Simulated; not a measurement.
# Bi2Ca2InS4, a composed functional: a self-consistent calculation at fixed positions

Program: an electronic-structure code (development build), plane waves with its own PAW datasets. The cell is a crystal's, with a point defect. It was generated, and needn't be a real material.

## Input

Lengths are in Å, energies in eV and positions fractional. Keys for the starting density, mixing and convergence are left out.

```yaml
crystal:
  lattice:
    - [0.002039, 3.966267, 0.085369]
    - [6.316577, -1.979836, -0.100021]
    - [0.258932, -0.203806, -9.765903]
  atoms:
    - { symbol: Bi, position: [0.284039, 0.562297, 0.308105] }
    - { symbol: Bi, position: [0.721611, 0.43963, 0.690749] }
    - { symbol: Ca, position: [0.993711, 0.996505, 0.502295] }
    - { symbol: Ca, position: [0.010311, 0.99492, 0.999646] }
    - { symbol: In, position: [0.629589, 0.287906, 0.066983] }
    - { symbol: S, position: [0.913099, 0.83139, 0.257206] }
    - { symbol: S, position: [0.081157, 0.161922, 0.747606] }
    - { symbol: S, position: [0.380539, 0.714259, 0.560497] }
    - { symbol: S, position: [0.64254, 0.295965, 0.447454] }
kpoints:
  mp_grid: { grid: [5, 3, 2], shift: [0.5, 0.5, 0.5] }
magnetization:
  spin_polarized: false
scf:
  occupations: { method: fermi_dirac }
  lower_state_search: "off"
hamiltonian:
  pseudopotentials: { kind: paw }
  xc: { exchange: r2scan, correlation: pbe }
basis:
  ecutwfc: 500
```

## Result

- Free energy: -37703.3124 eV per cell, -4189.2569 eV per atom (its zero depends on the PAW datasets)
- Energy extrapolated to zero smearing: -37703.2590 eV per cell
- Valence electrons: 87
- k-points at the start of the run: 15
- Spin: not polarised

Electrons near each atom are the smooth valence density's integral over a sphere (radii in Å: Bi 1.40, Ca 1.40, In 1.40, S 1.32). The spheres may overlap, only waves up to 11 Å⁻¹ are summed, and the values aren't ionic charges.

| Atom | Electrons |
|---|---|
| Bi 1 | 12.67 |
| Bi 2 | 12.66 |
| Ca 3 | 8.58 |
| Ca 4 | 8.55 |
| In 5 | 11.41 |
| S 6 | 5.45 |
| S 7 | 5.44 |
| S 8 | 5.44 |
| S 9 | 5.43 |

Long-wave Fourier components of the smooth valence density, as its integral over the cell times exp(-iG·r), in electrons:

| h k l | d, Å | Re | Im |
|---|---|---|---|
| 0 0 1 | 9.757 | -9.71 | -4.62 |
| 0 1 0 | 6.314 | -6.54 | -10.2 |
| 0 1 1 | 5.389 | 16.6 | -8.33 |
| 0 1 -1 | 5.217 | -1.36 | -10.9 |
| 0 0 2 | 4.878 | 3.23 | -8.13 |
| 0 1 2 | 3.929 | 13.2 | -4.56 |
| 0 1 -2 | 3.795 | 27.0 | -7.43 |
| 1 0 0 | 3.784 | 4.72 | 6.77 |
| 1 -1 0 | 3.779 | 7.23 | -7.71 |
| 1 -1 -1 | 3.586 | -8.39 | -9.09 |
| 1 0 -1 | 3.564 | 9.13 | 1.87 |
| 1 0 1 | 3.493 | -9.01 | 7.04 |
| 1 -1 1 | 3.465 | 8.50 | -5.37 |
| 0 0 3 | 3.252 | 15.1 | -7.15 |

This state isn't known to be the ground state.
